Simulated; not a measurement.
# K2Te, PBE: a self-consistent calculation at fixed positions

Program: an electronic-structure code (development build), plane waves with its own PAW datasets. The cell is strained, with displaced atoms. It was generated, and needn't be a real material.

## Input

Lengths are in Å, energies in eV and positions fractional. Keys for the starting density, mixing and convergence are left out.

```yaml
crystal:
  lattice:
    - [-0.072697, 3.966983, 4.025374]
    - [4.044949, -0.239334, 4.192011]
    - [3.907101, 3.995771, -0.101486]
  atoms:
    - { symbol: K, position: [0.261825, 0.232661, 0.254764] }
    - { symbol: K, position: [0.755808, 0.730786, 0.769081] }
    - { symbol: Te, position: [0.00356, 0.990377, 0.010816] }
kpoints:
  mp_grid: { grid: [4, 4, 4], shift: [0.0, 0.0, 0.0] }
magnetization:
  spin_polarized: false
scf:
  occupations: { method: fermi_dirac, width: 0.0253 }
  lower_state_search: "off"
hamiltonian:
  pseudopotentials: { kind: paw }
  xc: pbe
basis:
  ecutwfc: 420
```

## Result

- Free energy: -10058.5944 eV per cell, -3352.8648 eV per atom (its zero depends on the PAW datasets)
- Energy extrapolated to zero smearing: -10058.5944 eV per cell
- Valence electrons: 34
- k-points at the start of the run: 36
- Spin: not polarised

Electrons near each atom are the smooth valence density's integral over a sphere (radii in Å: K 1.40, Te 1.40). The spheres may overlap, only waves up to 11 Å⁻¹ are summed, and the values aren't ionic charges.

| Atom | Electrons |
|---|---|
| K 1 | 7.83 |
| K 2 | 7.83 |
| Te 3 | 14.16 |

Long-wave Fourier components of the smooth valence density, as its integral over the cell times exp(-iG·r), in electrons:

| h k l | d, Å | Re | Im |
|---|---|---|---|
| 0 1 0 | 4.930 | 13.1 | 0.78 |
| 0 0 1 | 4.710 | 13.4 | -0.92 |
| 1 0 0 | 4.676 | 12.6 | -0.27 |
| 1 1 1 | 4.562 | 12.4 | -0.38 |
| 1 1 0 | 4.152 | -0.68 | -0.30 |
| 1 0 1 | 4.090 | -0.65 | 0.56 |
| 0 1 1 | 4.008 | -0.72 | -0.58 |
| 0 1 -1 | 3.013 | 19.3 | 3.11 |
| 1 -1 0 | 2.939 | 18.9 | -2.44 |
| 1 2 1 | 2.903 | 18.8 | 1.25 |
| 1 0 -1 | 2.865 | 18.6 | 0.60 |
| 2 1 1 | 2.825 | 18.3 | -1.14 |
| 1 1 2 | 2.792 | 18.1 | -1.70 |
| 1 2 0 | 2.560 | 8.16 | 0.83 |

This state isn't known to be the ground state.
